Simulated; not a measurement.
# Pd2Eu, r2SCAN: a self-consistent calculation at fixed positions

Program: an electronic-structure code (development build), plane waves with its own PAW datasets. The cell matches entry 1542018 of the Crystallography Open Database, at 1.002 times its volume per atom.

## Input

Lengths are in Å, energies in eV and positions fractional. Keys for the starting density, mixing and convergence are left out.

```yaml
crystal:
  lattice:
    - [-2.09203763, 2.09203763, 4.87458278]
    - [2.09203763, -2.09203763, 4.87458278]
    - [2.09203763, 2.09203763, -4.87458278]
  atoms:
    - { symbol: Pd, position: [0.75, 0.25, 0.5] }
    - { symbol: Pd, position: [0.25, 0.75, 0.5] }
    - { symbol: Eu, position: [0.0, 0.0, 0.0] }
kpoints:
  mp_grid: { grid: [5, 5, 6], shift: [0.0, 0.0, 0.0] }
magnetization:
  spin_polarized: true
scf:
  occupations: { method: fermi_dirac }
hamiltonian:
  pseudopotentials: { kind: paw }
  xc: r2scan
basis:
  ecutwfc: 500
```

## Result

- Free energy: -22752.3567 eV per cell, -7584.1189 eV per atom (its zero depends on the PAW datasets)
- Energy extrapolated to zero smearing: -22752.2947 eV per cell
- Valence electrons: 53
- k-points at the start of the run: 48
- Spin: collinear
- Total spin moment of the cell: about 6.9 μB

Electrons near each atom are the smooth valence density's integral over a sphere (radii in Å: Pd 1.40, Eu 1.40). The spheres may overlap, only waves up to 11 Å⁻¹ are summed, and the values aren't ionic charges. The spin moments are the program's own, from other spheres that don't overlap.

| Atom | Electrons | Spin moment, μB |
|---|---|---|
| Pd 1 | 17.12 | -0.06 |
| Pd 2 | 17.12 | -0.06 |
| Eu 3 | 14.72 | 6.80 |

Long-wave Fourier components of the smooth valence density, as its integral over the cell times exp(-iG·r), in electrons:

| h k l | d, Å | Re | Im |
|---|---|---|---|
| 1 1 -1 | 4.875 | -17.4 | 0.00 |
| 0 1 0 | 3.845 | 11.6 | 0.00 |
| 0 1 -1 | 3.845 | 11.6 | 0.00 |
| 1 0 0 | 3.845 | 11.6 | 0.00 |
| 1 0 -1 | 3.845 | 11.6 | 0.00 |
| 0 0 1 | 2.959 | -13.4 | 0.00 |
| 1 -1 0 | 2.959 | -13.4 | 0.00 |
| 1 2 -2 | 2.567 | 8.38 | 0.00 |
| 1 2 -1 | 2.567 | 8.38 | 0.00 |
| 2 1 -2 | 2.567 | 8.38 | 0.00 |
| 2 1 -1 | 2.567 | 8.38 | 0.00 |
| 0 2 -1 | 2.529 | 28.3 | 0.00 |
| 1 1 0 | 2.529 | 28.3 | 0.00 |
| 1 1 -2 | 2.529 | 28.3 | 0.00 |

This state isn't known to be the ground state.
